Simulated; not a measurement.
# PbGeS4Li2, a composed functional: a self-consistent calculation at fixed positions

Program: an electronic-structure code (development build), plane waves with its own PAW datasets. The cell is strained, with displaced atoms. It was generated, and needn't be a real material.

## Input

Lengths are in Å, energies in eV and positions fractional. Keys for the starting density, mixing and convergence are left out.

```yaml
crystal:
  lattice:
    - [-3.614555, 3.464384, 3.845331]
    - [3.629401, -3.498752, 3.886695]
    - [3.354262, 3.238459, -3.874217]
  atoms:
    - { symbol: Pb, position: [0.996349, 0.981863, 0.97701] }
    - { symbol: Ge, position: [0.52562, 0.51035, 0.029573] }
    - { symbol: S, position: [0.473118, 0.469275, 0.617492] }
    - { symbol: S, position: [0.539653, 0.134899, 0.025165] }
    - { symbol: S, position: [0.868647, 0.860355, 0.369426] }
    - { symbol: S, position: [0.123311, 0.504376, 0.984535] }
    - { symbol: Li, position: [0.747885, 0.248302, 0.507642] }
    - { symbol: Li, position: [0.222295, 0.747758, 0.501299] }
kpoints:
  mp_grid: { grid: [2, 2, 2], shift: [0, 0, 0] }
magnetization:
  spin_polarized: false
scf:
  occupations: { method: fermi_dirac, width: 0.0189 }
hamiltonian:
  pseudopotentials: { kind: paw }
  xc: { preset: r2scan0, exx: 0.067 }
basis:
  ecutwfc: 500
```

## Result

The hybrid ran on the mesh above. Its free energy and density were then corrected to a 4×4×4 mesh, by adding the change that an r2SCAN run showed between the two meshes.

- Free energy: -20262.8837 eV per cell, -2532.8605 eV per atom (its zero depends on the PAW datasets)
- Valence electrons: 58
- k-points at the start of the run: 8
- Spin: not polarised

Electrons near each atom are the smooth valence density's integral over a sphere (radii in Å: Pb 1.40, Ge 1.40, S 1.32, Li 1.40). The spheres may overlap, only waves up to 11 Å⁻¹ are summed, and the values aren't ionic charges.

| Atom | Electrons |
|---|---|
| Pb 1 | 11.72 |
| Ge 2 | 13.16 |
| S 3 | 5.30 |
| S 4 | 5.27 |
| S 5 | 5.48 |
| S 6 | 5.26 |
| Li 7 | 2.76 |
| Li 8 | 2.59 |

Long-wave Fourier components of the smooth valence density, as its integral over the cell times exp(-iG·r), in electrons:

| h k l | d, Å | Re | Im |
|---|---|---|---|
| 0 1 0 | 5.184 | -4.35 | 1.27 |
| 1 0 -1 | 5.168 | -4.84 | -1.15 |
| 0 1 -1 | 5.080 | -3.94 | -0.65 |
| 1 0 0 | 5.037 | -3.17 | 2.67 |
| 1 -1 0 | 5.020 | 19.7 | -2.29 |
| 0 0 1 | 4.652 | 19.5 | -1.02 |
| 1 1 -1 | 3.866 | 7.17 | -1.35 |
| 1 -1 -1 | 3.484 | 13.1 | -0.08 |
| 1 -1 1 | 3.344 | 11.8 | -1.58 |
| 0 2 -1 | 3.076 | 21.0 | -6.68 |
| 2 0 -1 | 3.050 | 19.9 | -9.40 |
| 1 1 -2 | 2.979 | 19.0 | 7.60 |
| 1 1 0 | 2.968 | 19.2 | 6.95 |
| 1 -2 0 | 2.957 | -1.90 | -7.20 |

This state isn't known to be the ground state.
